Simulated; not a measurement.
# BeCo, a composed functional: a self-consistent calculation at fixed positions

Program: an electronic-structure code (development build), plane waves with its own PAW datasets. The cell matches entry 9008806 of the Crystallography Open Database, at 0.978 times its volume per atom.

## Input

Lengths are in Å, energies in eV and positions fractional. Keys for the starting density, mixing and convergence are left out.

```yaml
crystal:
  lattice:
    - [2.586279, 0.0, 0.0]
    - [0.0, 2.586279, 0.0]
    - [0.0, 0.0, 2.586279]
  atoms:
    - { symbol: Be, position: [0.0, 0.0, 0.0] }
    - { symbol: Co, position: [0.5, 0.5, 0.5] }
kpoints:
  mp_grid: { grid: [7, 7, 7], shift: [0.0, 0.0, 0.0] }
magnetization:
  spin_polarized: false
scf:
  occupations: { method: fermi_dirac, width: 0.0684 }
  lower_state_search: "off"
hamiltonian:
  pseudopotentials: { kind: paw }
  xc: { exchange: b88, correlation: lyp }
basis:
  ecutwfc: 420
```

## Result

- Free energy: -5227.7441 eV per cell, -2613.8720 eV per atom (its zero depends on the PAW datasets)
- Energy extrapolated to zero smearing: -5227.7275 eV per cell
- Valence electrons: 19
- k-points at the start of the run: 20
- Spin: not polarised

Electrons near each atom are the smooth valence density's integral over a sphere (radii in Å: Be 1.31, Co 1.39). The spheres may overlap, only waves up to 11 Å⁻¹ are summed, and the values aren't ionic charges.

| Atom | Electrons |
|---|---|
| Be 1 | 2.66 |
| Co 2 | 17.26 |

Long-wave Fourier components of the smooth valence density, as its integral over the cell times exp(-iG·r), in electrons:

| h k l | d, Å | Re | Im |
|---|---|---|---|
| 0 0 1 | 2.586 | -11.2 | 0.00 |
| 0 1 0 | 2.586 | -11.2 | 0.00 |
| 1 0 0 | 2.586 | -11.2 | 0.00 |
| 0 1 1 | 1.829 | 8.80 | 0.00 |
| 0 1 -1 | 1.829 | 8.80 | 0.00 |
| 1 0 1 | 1.829 | 8.80 | 0.00 |
| 1 0 -1 | 1.829 | 8.80 | 0.00 |
| 1 1 0 | 1.829 | 8.80 | 0.00 |
| 1 -1 0 | 1.829 | 8.80 | 0.00 |
| 1 1 1 | 1.493 | -7.11 | 0.00 |
| 1 1 -1 | 1.493 | -7.11 | 0.00 |
| 1 -1 1 | 1.493 | -7.11 | 0.00 |
| 1 -1 -1 | 1.493 | -7.11 | 0.00 |
| 0 0 2 | 1.293 | 5.65 | 0.00 |

This state isn't known to be the ground state.
